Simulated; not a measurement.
# N6OsMoSr2, a composed functional: a self-consistent calculation at fixed positions

Program: an electronic-structure code (development build), plane waves with its own PAW datasets. The cell is a known structure type with other elements put in, then strained and with its atoms displaced. It was generated, and needn't be a real material.

## Input

Lengths are in Å, energies in eV and positions fractional. Keys for the starting density, mixing and convergence are left out.

```yaml
crystal:
  lattice:
    - [0.087467, 5.637782, 0.09613]
    - [5.503488, 0.087467, -0.03236]
    - [2.818498, 2.794239, -3.979876]
  atoms:
    - { symbol: "N", position: [0.251325, 0.306093, 0.498449] }
    - { symbol: "N", position: [0.740486, 0.703714, 0.48391] }
    - { symbol: Os, position: [0.507469, 0.509968, 0.010986] }
    - { symbol: Mo, position: [0.980135, 0.993592, 0.027148] }
    - { symbol: Sr, position: [0.774702, 0.254371, 0.47233] }
    - { symbol: Sr, position: [0.223125, 0.738663, 0.493976] }
    - { symbol: "N", position: [0.204429, 0.271844, 0.972514] }
    - { symbol: "N", position: [0.295467, 0.756437, 0.002446] }
    - { symbol: "N", position: [0.747474, 0.732402, 0.995243] }
    - { symbol: "N", position: [0.764244, 0.217271, 0.981722] }
kpoints:
  mp_grid: { grid: [4, 4, 5], shift: [0.5, 0.5, 0.5] }
magnetization:
  spin_polarized: false
scf:
  occupations: { method: fermi_dirac }
  lower_state_search: "off"
hamiltonian:
  pseudopotentials: { kind: paw }
  xc: { exchange: rpbe, correlation: pbe }
basis:
  ecutwfc: 420
```

## Result

- Free energy: -25774.8813 eV per cell, -2577.4881 eV per atom (its zero depends on the PAW datasets)
- Energy extrapolated to zero smearing: -25774.8249 eV per cell
- Valence electrons: 80
- k-points at the start of the run: 40
- Spin: not polarised

Electrons near each atom are the smooth valence density's integral over a sphere (radii in Å: N 1.02, Os 1.40, Mo 1.40, Sr 1.40). The spheres may overlap, only waves up to 11 Å⁻¹ are summed, and the values aren't ionic charges.

| Atom | Electrons |
|---|---|
| N 1 | 4.87 |
| N 2 | 4.96 |
| Os 3 | 15.78 |
| Mo 4 | 14.20 |
| Sr 5 | 8.15 |
| Sr 6 | 8.20 |
| N 7 | 4.96 |
| N 8 | 5.06 |
| N 9 | 5.06 |
| N 10 | 5.13 |

Long-wave Fourier components of the smooth valence density, as its integral over the cell times exp(-iG·r), in electrons:

| h k l | d, Å | Re | Im |
|---|---|---|---|
| 1 0 0 | 4.686 | 0.58 | 2.21 |
| 0 1 1 | 4.563 | 2.40 | 0.35 |
| 1 0 1 | 4.537 | -1.79 | 1.43 |
| 0 1 0 | 4.510 | -5.01 | 1.29 |
| 0 0 1 | 4.010 | 16.4 | -2.99 |
| 1 1 1 | 4.000 | 15.9 | -5.72 |
| 1 -1 0 | 3.875 | 16.0 | 5.05 |
| 1 1 0 | 2.854 | 17.7 | -1.06 |
| 1 -1 -1 | 2.833 | 17.7 | 4.09 |
| 2 0 1 | 2.817 | 18.4 | 0.50 |
| 1 1 2 | 2.810 | 17.5 | -4.17 |
| 0 2 1 | 2.751 | 15.8 | -2.87 |
| 1 -1 1 | 2.742 | 16.6 | 2.03 |
| 1 0 -1 | 2.448 | -2.75 | 1.81 |

This state isn't known to be the ground state.
